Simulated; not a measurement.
# ScSTeO2Eu2, r2SCAN: a self-consistent calculation at fixed positions

Program: an electronic-structure code (development build), plane waves with its own PAW datasets. The cell is a stack of two films. It was generated, and needn't be a real material.

## Input

Lengths are in Å, energies in eV and positions fractional. Keys for the starting density, mixing and convergence are left out.

```yaml
crystal:
  lattice:
    - [3.756417, -0.152882, 0.068074]
    - [-0.152882, 3.651588, 0.009488]
    - [0.174168, 0.024274, 9.54628]
  atoms:
    - { symbol: Sc, position: [0.527155, 0.609952, 0.111526] }
    - { symbol: S, position: [0.047993, 0.963957, 0.133376] }
    - { symbol: Te, position: [0.834829, 0.373352, 0.588765] }
    - { symbol: O, position: [0.292741, 0.430749, 0.933377] }
    - { symbol: O, position: [0.808173, 0.927875, 0.964801] }
    - { symbol: Eu, position: [0.320627, 0.908693, 0.803402], spin: 7.0 }
    - { symbol: Eu, position: [0.277137, 0.846834, 0.386256], spin: 7.0 }
kpoints:
  mp_grid: { grid: [5, 5, 2], shift: [0.5, 0.5, 0.5] }
magnetization:
  spin_polarized: true
scf:
  occupations: { method: cold, width: 0.1358 }
hamiltonian:
  pseudopotentials: { kind: paw }
  xc: r2scan
basis:
  ecutwfc: 500
```

## Result

- Free energy: -28744.5384 eV per cell, -4106.3626 eV per atom (its zero depends on the PAW datasets)
- Energy extrapolated to zero smearing: -28744.5369 eV per cell
- Valence electrons: 79
- k-points at the start of the run: 25
- Spin: collinear
- Total spin moment of the cell: about 15.0 μB

Electrons near each atom are the smooth valence density's integral over a sphere (radii in Å: Sc 1.40, S 1.32, Te 1.40, O 0.95, Eu 1.40). The spheres may overlap, only waves up to 11 Å⁻¹ are summed, and the values aren't ionic charges. The spin moments are the program's own, from other spheres that don't overlap.

| Atom | Electrons | Spin moment, μB |
|---|---|---|
| Sc 1 | 10.20 | 0.12 |
| S 2 | 5.80 | 0.14 |
| Te 3 | 14.33 | -0.07 |
| O 4 | 5.76 | -0.04 |
| O 5 | 5.71 | 0.28 |
| Eu 6 | 14.95 | 6.19 |
| Eu 7 | 14.98 | 6.82 |

Long-wave Fourier components of the smooth valence density, as its integral over the cell times exp(-iG·r), in electrons:

| h k l | d, Å | Re | Im |
|---|---|---|---|
| 0 0 1 | 9.541 | 3.10 | 5.55 |
| 0 0 2 | 4.771 | 6.75 | 3.47 |
| 1 0 0 | 3.745 | -4.71 | -12.2 |
| 0 1 0 | 3.642 | 5.69 | 13.0 |
| 1 0 1 | 3.530 | -9.33 | -0.94 |
| 1 0 -1 | 3.443 | -5.83 | -4.20 |
| 0 1 1 | 3.411 | 10.8 | 6.58 |
| 0 1 -1 | 3.394 | -5.56 | 4.81 |
| 0 0 3 | 3.180 | -2.72 | -3.94 |
| 1 0 2 | 3.000 | 28.3 | 5.14 |
| 0 1 2 | 2.905 | -20.2 | 12.2 |
| 1 0 -2 | 2.895 | -18.9 | 14.8 |
| 0 1 -2 | 2.885 | 2.93 | -21.5 |
| 1 -1 0 | 2.726 | -11.3 | -2.64 |

This state isn't known to be the ground state.
